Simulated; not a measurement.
# Bi2Fe2O6, r2SCAN: a self-consistent calculation at fixed positions

Program: an electronic-structure code (development build), plane waves with its own PAW datasets. The cell matches entry 4336775 of the Crystallography Open Database, at 0.963 times its volume per atom.

## Input

Lengths are in Å, energies in eV and positions fractional. Keys for the starting density, mixing and convergence are left out.

```yaml
crystal:
  lattice:
    - [2.75544009, 1.59085761, 4.56698101]
    - [-2.75544009, 1.59085761, 4.56698101]
    - [0.0, -3.18171522, 4.56698101]
  atoms:
    - { symbol: Bi, position: [0.0, 0.0, 0.0] }
    - { symbol: Bi, position: [0.5, 0.5, 0.5] }
    - { symbol: Fe, position: [0.2208, 0.2208, 0.2208] }
    - { symbol: Fe, position: [0.7208, 0.7208, 0.7208] }
    - { symbol: O, position: [0.3977, 0.5231, 0.9343] }
    - { symbol: O, position: [0.9343, 0.3977, 0.5231] }
    - { symbol: O, position: [0.5231, 0.9343, 0.3977] }
    - { symbol: O, position: [0.4343, 0.0231, 0.8977] }
    - { symbol: O, position: [0.0231, 0.8977, 0.4343] }
    - { symbol: O, position: [0.8977, 0.4343, 0.0231] }
kpoints:
  mp_grid: { grid: [4, 4, 4], shift: [0.0, 0.0, 0.0] }
magnetization:
  spin_polarized: false
scf:
  occupations: { method: fermi_dirac, width: 0.0542 }
  lower_state_search: "off"
hamiltonian:
  pseudopotentials: { kind: paw }
  xc: r2scan
basis:
  ecutwfc: 500
```

## Result

- Free energy: -37201.1137 eV per cell, -3720.1114 eV per atom (its zero depends on the PAW datasets)
- Energy extrapolated to zero smearing: -37201.0724 eV per cell
- Valence electrons: 98
- k-points at the start of the run: 13
- Spin: not polarised

Electrons near each atom are the smooth valence density's integral over a sphere (radii in Å: Bi 1.40, Fe 1.40, O 0.95). The spheres may overlap, only waves up to 11 Å⁻¹ are summed, and the values aren't ionic charges.

| Atom | Electrons |
|---|---|
| Bi 1 | 12.66 |
| Bi 2 | 12.66 |
| Fe 3 | 16.27 |
| Fe 4 | 16.27 |
| O 5 | 5.70 |
| O 6 | 5.70 |
| O 7 | 5.70 |
| O 8 | 5.70 |
| O 9 | 5.70 |
| O 10 | 5.70 |

Long-wave Fourier components of the smooth valence density, as its integral over the cell times exp(-iG·r), in electrons:

| h k l | d, Å | Re | Im |
|---|---|---|---|
| 0 1 1 | 3.916 | -10.1 | -15.8 |
| 1 0 1 | 3.916 | -10.1 | -15.8 |
| 1 1 0 | 3.916 | -10.1 | -15.8 |
| 1 1 2 | 2.783 | 26.3 | 8.45 |
| 1 2 1 | 2.783 | 26.3 | 8.45 |
| 2 1 1 | 2.783 | 26.3 | 8.45 |
| 0 1 -1 | 2.755 | 26.4 | 0.00 |
| 1 0 -1 | 2.755 | 26.4 | 0.00 |
| 1 -1 0 | 2.755 | 26.4 | 0.00 |
| 0 1 2 | 2.359 | -8.61 | 6.61 |
| 0 2 1 | 2.359 | 8.61 | -6.61 |
| 1 0 2 | 2.359 | 8.61 | -6.61 |
| 1 2 0 | 2.359 | -8.61 | 6.61 |
| 2 0 1 | 2.359 | -8.61 | 6.61 |

This state isn't known to be the ground state.
